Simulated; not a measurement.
# H2F4Na2, r2SCAN: a self-consistent calculation at fixed positions

Program: an electronic-structure code (development build), plane waves with its own PAW datasets. The cell is strained, with displaced atoms. It was generated, and needn't be a real material.

## Input

Lengths are in Å, energies in eV and positions fractional. Keys for the starting density, mixing and convergence are left out.

```yaml
crystal:
  lattice:
    - [5.351397, 3.081418, -0.045448]
    - [-1.746522, 3.016853, -0.001738]
    - [-0.047472, -2.041287, 4.626344]
  atoms:
    - { symbol: H, position: [0.237459, 0.722304, 0.499508] }
    - { symbol: H, position: [0.755562, 0.257682, 0.496898] }
    - { symbol: F, position: [0.207258, 0.630659, 0.248053] }
    - { symbol: F, position: [0.706534, 0.12391, 0.277555] }
    - { symbol: F, position: [0.297547, 0.858074, 0.735101] }
    - { symbol: F, position: [0.791585, 0.385397, 0.744072] }
    - { symbol: Na, position: [0.990267, 0.002771, 0.999064] }
    - { symbol: Na, position: [0.496713, 0.485861, 0.001255] }
kpoints:
  mp_grid: { grid: [3, 6, 4], shift: [0.0, 0.5, 0.0] }
magnetization:
  spin_polarized: false
scf:
  occupations: { method: fermi_dirac }
  lower_state_search: "off"
hamiltonian:
  pseudopotentials: { kind: paw }
  xc: r2scan
basis:
  ecutwfc: 500
```

## Result

- Free energy: -6255.3449 eV per cell, -781.9181 eV per atom (its zero depends on the PAW datasets)
- Energy extrapolated to zero smearing: -6255.3449 eV per cell
- Valence electrons: 48
- k-points at the start of the run: 36
- Spin: not polarised

Electrons near each atom are the smooth valence density's integral over a sphere (radii in Å: H 0.66, F 0.96, Na 1.40). The spheres may overlap, only waves up to 11 Å⁻¹ are summed, and the values aren't ionic charges.

| Atom | Electrons |
|---|---|
| H 1 | 0.93 |
| H 2 | 1.14 |
| F 3 | 6.80 |
| F 4 | 6.87 |
| F 5 | 6.82 |
| F 6 | 6.82 |
| Na 7 | 8.32 |
| Na 8 | 8.30 |

Long-wave Fourier components of the smooth valence density, as its integral over the cell times exp(-iG·r), in electrons:

| h k l | d, Å | Re | Im |
|---|---|---|---|
| 1 0 0 | 6.008 | -0.19 | 0.39 |
| 0 0 1 | 4.617 | 12.1 | 0.05 |
| 1 0 -1 | 4.155 | 0.61 | -0.37 |
| 1 0 1 | 3.310 | 0.16 | -0.55 |
| 0 1 -1 | 3.262 | -0.39 | 0.51 |
| 0 1 0 | 3.260 | -0.65 | 0.11 |
| 2 0 0 | 3.004 | -6.52 | 1.23 |
| 1 -1 0 | 2.972 | -7.03 | 0.28 |
| 1 1 -1 | 2.967 | -7.39 | 0.82 |
| 2 0 -1 | 2.836 | 26.4 | 1.11 |
| 1 -1 1 | 2.776 | 25.0 | -0.17 |
| 1 1 0 | 2.770 | 24.3 | 1.05 |
| 1 0 -2 | 2.344 | 2.30 | 0.52 |
| 0 0 2 | 2.309 | -5.83 | 0.25 |

This state isn't known to be the ground state.
